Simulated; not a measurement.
# MgN2Al2, PBE0: a self-consistent calculation at fixed positions

Program: an electronic-structure code (development build), plane waves with its own PAW datasets. The cell is a known structure type with other elements put in, then strained and with its atoms displaced. It was generated, and needn't be a real material.

## Input

Lengths are in Å, energies in eV and positions fractional. Keys for the starting density, mixing and convergence are left out.

```yaml
crystal:
  lattice:
    - [1.59085, 2.819334, 0.018055]
    - [-1.607439, 2.828912, 0.023528]
    - [-0.009423, 0.041334, 5.508299]
  atoms:
    - { symbol: Mg, position: [0.997864, 0.042949, 0.99308] }
    - { symbol: "N", position: [0.310883, 0.327107, 0.25159] }
    - { symbol: "N", position: [0.647926, 0.654377, 0.726705] }
    - { symbol: Al, position: [0.349872, 0.316591, 0.607358] }
    - { symbol: Al, position: [0.639372, 0.672752, 0.363873] }
kpoints:
  mp_grid: { grid: [4, 4, 2], shift: [0, 0, 0] }
magnetization:
  spin_polarized: false
scf:
  occupations: { method: fermi_dirac }
hamiltonian:
  pseudopotentials: { kind: paw }
  xc: pbe0
basis:
  ecutwfc: 420
```

## Result

The hybrid ran on the mesh above. Its free energy and density were then corrected to a 6×6×3 mesh, by adding the change that a PBE run showed between the two meshes.

- Free energy: -3767.5424 eV per cell, -753.5085 eV per atom (its zero depends on the PAW datasets)
- Valence electrons: 26
- k-points at the start of the run: 20
- Spin: not polarised

Electrons near each atom are the smooth valence density's integral over a sphere (radii in Å: Mg 1.40, N 1.02, Al 1.40). The spheres may overlap, only waves up to 11 Å⁻¹ are summed, and the values aren't ionic charges.

| Atom | Electrons |
|---|---|
| Mg 1 | 9.28 |
| N 2 | 5.11 |
| N 3 | 5.08 |
| Al 4 | 3.52 |
| Al 5 | 3.54 |

Long-wave Fourier components of the smooth valence density, as its integral over the cell times exp(-iG·r), in electrons:

| h k l | d, Å | Re | Im |
|---|---|---|---|
| 0 0 1 | 5.508 | 5.24 | 0.08 |
| 1 1 0 | 2.824 | 3.24 | -2.38 |
| 0 1 0 | 2.790 | 3.04 | -2.04 |
| 1 0 0 | 2.776 | 3.34 | -0.31 |
| 0 0 2 | 2.754 | 0.72 | -0.23 |
| 1 1 1 | 2.528 | 11.4 | -0.09 |
| 0 1 1 | 2.499 | 1.73 | -2.06 |
| 1 1 -1 | 2.498 | 1.51 | -2.58 |
| 1 0 1 | 2.483 | 1.89 | -0.60 |
| 0 1 -1 | 2.479 | 11.1 | -2.04 |
| 1 0 -1 | 2.475 | 11.6 | 0.12 |
| 1 1 2 | 1.986 | 6.92 | -0.51 |
| 0 1 2 | 1.970 | 8.50 | -0.45 |
| 1 0 2 | 1.959 | 8.36 | 1.33 |

This state isn't known to be the ground state.
